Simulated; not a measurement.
# RuNaO2, PBE: a self-consistent calculation at fixed positions

Program: an electronic-structure code (development build), plane waves with its own PAW datasets. The cell matches entry 4343904 of the Crystallography Open Database, at 0.978 times its volume per atom.

## Input

Lengths are in Å, energies in eV and positions fractional. Keys for the starting density, mixing and convergence are left out.

```yaml
crystal:
  lattice:
    - [1.498106, 2.594795, 0.0]
    - [-1.498106, 2.594795, 0.0]
    - [0.0, -1.72986, 5.457218]
  atoms:
    - { symbol: Ru, position: [0.5, 0.5, 0.5] }
    - { symbol: Na, position: [0.0, 0.0, 0.0] }
    - { symbol: O, position: [0.235, 0.235, 0.705] }
    - { symbol: O, position: [0.765, 0.765, 0.295] }
kpoints:
  mp_grid: { grid: [7, 7, 4], shift: [0.5, 0.5, 0.5] }
magnetization:
  spin_polarized: false
scf:
  occupations: { method: fermi_dirac }
  lower_state_search: "off"
hamiltonian:
  pseudopotentials: { kind: paw }
  xc: pbe
basis:
  ecutwfc: 420
```

## Result

- Free energy: -8499.2117 eV per cell, -2124.8029 eV per atom (its zero depends on the PAW datasets)
- Energy extrapolated to zero smearing: -8499.1385 eV per cell
- Valence electrons: 37
- k-points at the start of the run: 56
- Spin: not polarised

Electrons near each atom are the smooth valence density's integral over a sphere (radii in Å: Ru 1.40, Na 1.40, O 0.95). The spheres may overlap, only waves up to 11 Å⁻¹ are summed, and the values aren't ionic charges.

| Atom | Electrons |
|---|---|
| Ru 1 | 15.57 |
| Na 2 | 8.52 |
| O 3 | 5.73 |
| O 4 | 5.73 |

Long-wave Fourier components of the smooth valence density, as its integral over the cell times exp(-iG·r), in electrons:

| h k l | d, Å | Re | Im |
|---|---|---|---|
| 0 0 1 | 5.457 | -8.55 | 0.00 |
| 0 0 2 | 2.729 | 8.00 | 0.00 |
| 1 0 0 | 2.563 | -1.26 | 0.00 |
| 0 1 0 | 2.563 | -1.26 | 0.00 |
| 1 1 -1 | 2.563 | -1.26 | 0.00 |
| 1 0 -1 | 2.474 | 6.42 | 0.00 |
| 0 1 -1 | 2.474 | 6.42 | 0.00 |
| 1 1 0 | 2.474 | 6.42 | 0.00 |
| 1 0 1 | 2.192 | 18.7 | 0.00 |
| 0 1 1 | 2.192 | 18.7 | 0.00 |
| 1 1 -2 | 2.192 | 18.7 | 0.00 |
| 1 0 -2 | 2.034 | 2.11 | 0.00 |
| 0 1 -2 | 2.034 | 2.11 | 0.00 |
| 1 1 1 | 2.034 | 2.11 | 0.00 |

This state isn't known to be the ground state.
